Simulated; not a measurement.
# C2Cl2O4Pb2, PBE: a self-consistent calculation at fixed positions

Program: an electronic-structure code (development build), plane waves with its own PAW datasets. The cell matches entry 1532688 of the Crystallography Open Database, at 1.021 times its volume per atom.

## Input

Lengths are in Å, energies in eV and positions fractional. Keys for the starting density, mixing and convergence are left out.

```yaml
crystal:
  lattice:
    - [2.99149, 2.956394, 0.0]
    - [2.99149, -2.956394, 0.0]
    - [0.865166, 0.0, -9.448084]
  atoms:
    - { symbol: C, position: [0.633, 0.367, 0.5] }
    - { symbol: C, position: [0.367, 0.633, 0.5] }
    - { symbol: Cl, position: [0.273, 0.273, 0.8811] }
    - { symbol: Cl, position: [0.727, 0.727, 0.1189] }
    - { symbol: O, position: [0.788, 0.328, 0.6109] }
    - { symbol: O, position: [0.672, 0.212, 0.3891] }
    - { symbol: O, position: [0.212, 0.672, 0.3891] }
    - { symbol: O, position: [0.328, 0.788, 0.6109] }
    - { symbol: Pb, position: [0.7732, 0.7732, 0.777] }
    - { symbol: Pb, position: [0.2268, 0.2268, 0.223] }
kpoints:
  mp_grid: { grid: [4, 4, 2], shift: [0.0, 0.0, 0.5] }
magnetization:
  spin_polarized: false
scf:
  occupations: { method: fermi_dirac }
  lower_state_search: "off"
hamiltonian:
  pseudopotentials: { kind: paw }
  xc: pbe
basis:
  ecutwfc: 420
```

## Result

- Free energy: -28745.4900 eV per cell, -2874.5490 eV per atom (its zero depends on the PAW datasets)
- Energy extrapolated to zero smearing: -28745.4900 eV per cell
- Valence electrons: 74
- k-points at the start of the run: 10
- Spin: not polarised

Electrons near each atom are the smooth valence density's integral over a sphere (radii in Å: C 1.06, Cl 1.28, O 0.95, Pb 1.40). The spheres may overlap, only waves up to 11 Å⁻¹ are summed, and the values aren't ionic charges.

| Atom | Electrons |
|---|---|
| C 1 | 5.44 |
| C 2 | 5.44 |
| Cl 3 | 6.19 |
| Cl 4 | 6.19 |
| O 5 | 5.92 |
| O 6 | 5.92 |
| O 7 | 5.92 |
| O 8 | 5.92 |
| Pb 9 | 11.73 |
| Pb 10 | 11.73 |

Long-wave Fourier components of the smooth valence density, as its integral over the cell times exp(-iG·r), in electrons:

| h k l | d, Å | Re | Im |
|---|---|---|---|
| 0 0 1 | 9.448 | -11.3 | 0.00 |
| 0 0 2 | 4.724 | -8.94 | 0.00 |
| 0 1 0 | 4.197 | -4.79 | 0.00 |
| 1 0 0 | 4.197 | -4.79 | 0.00 |
| 0 1 1 | 3.930 | -7.38 | 0.00 |
| 1 0 1 | 3.930 | -7.38 | 0.00 |
| 0 1 -1 | 3.747 | 16.6 | 0.00 |
| 1 0 -1 | 3.747 | 16.6 | 0.00 |
| 0 1 2 | 3.243 | -2.47 | 0.00 |
| 1 0 2 | 3.243 | -2.47 | 0.00 |
| 0 0 3 | 3.149 | -7.44 | 0.00 |
| 0 1 -2 | 3.042 | -8.23 | 0.00 |
| 1 0 -2 | 3.042 | -8.23 | 0.00 |
| 1 1 0 | 2.979 | -3.35 | 0.00 |

This state isn't known to be the ground state.
